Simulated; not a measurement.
# AsP, r2SCAN: a self-consistent calculation at fixed positions

Program: an electronic-structure code (development build), plane waves with its own PAW datasets. The cell is disordered. It was generated, and needn't be a real material.

## Input

Lengths are in Å, energies in eV and positions fractional. Keys for the starting density, mixing and convergence are left out.

```yaml
crystal:
  lattice:
    - [3.300673, -0.433382, 0.284558]
    - [-1.041465, 3.481014, -0.732471]
    - [0.399839, 0.476969, 4.079991]
  atoms:
    - { symbol: As, position: [0.774787, 0.715998, 0.106657] }
    - { symbol: P, position: [0.156903, 0.290436, 0.625389] }
kpoints:
  mp_grid: { grid: [6, 5, 5], shift: [0.5, 0.5, 0.5] }
magnetization:
  spin_polarized: false
scf:
  occupations: { method: fermi_dirac }
  lower_state_search: "off"
hamiltonian:
  pseudopotentials: { kind: paw }
  xc: r2scan
basis:
  ecutwfc: 500
```

## Result

- Free energy: -5621.9491 eV per cell, -2810.9745 eV per atom (its zero depends on the PAW datasets)
- Energy extrapolated to zero smearing: -5621.9245 eV per cell
- Valence electrons: 20
- k-points at the start of the run: 75
- Spin: not polarised

Electrons near each atom are the smooth valence density's integral over a sphere (radii in Å: As 1.40, P 1.39). The spheres may overlap, only waves up to 11 Å⁻¹ are summed, and the values aren't ionic charges.

| Atom | Electrons |
|---|---|
| As 1 | 13.61 |
| P 2 | 3.97 |

Long-wave Fourier components of the smooth valence density, as its integral over the cell times exp(-iG·r), in electrons:

| h k l | d, Å | Re | Im |
|---|---|---|---|
| 0 0 1 | 4.066 | 7.23 | -5.29 |
| 0 1 0 | 3.366 | -2.79 | 8.40 |
| 1 0 0 | 3.012 | 2.49 | 8.45 |
| 1 -1 0 | 2.905 | 10.1 | -2.36 |
| 0 1 -1 | 2.660 | -7.66 | 6.80 |
| 1 0 1 | 2.586 | 6.80 | 7.13 |
| 1 -1 1 | 2.579 | 3.43 | -7.76 |
| 0 1 1 | 2.530 | 4.75 | 8.40 |
| 1 0 -1 | 2.283 | -4.61 | 7.15 |
| 1 -1 -1 | 2.195 | 7.45 | 1.79 |
| 0 0 2 | 2.033 | 1.65 | -7.32 |
| 1 1 0 | 1.895 | -6.82 | -0.43 |
| 1 -1 2 | 1.816 | -0.86 | -6.39 |
| 1 -2 0 | 1.816 | -3.59 | -5.34 |

This state isn't known to be the ground state.
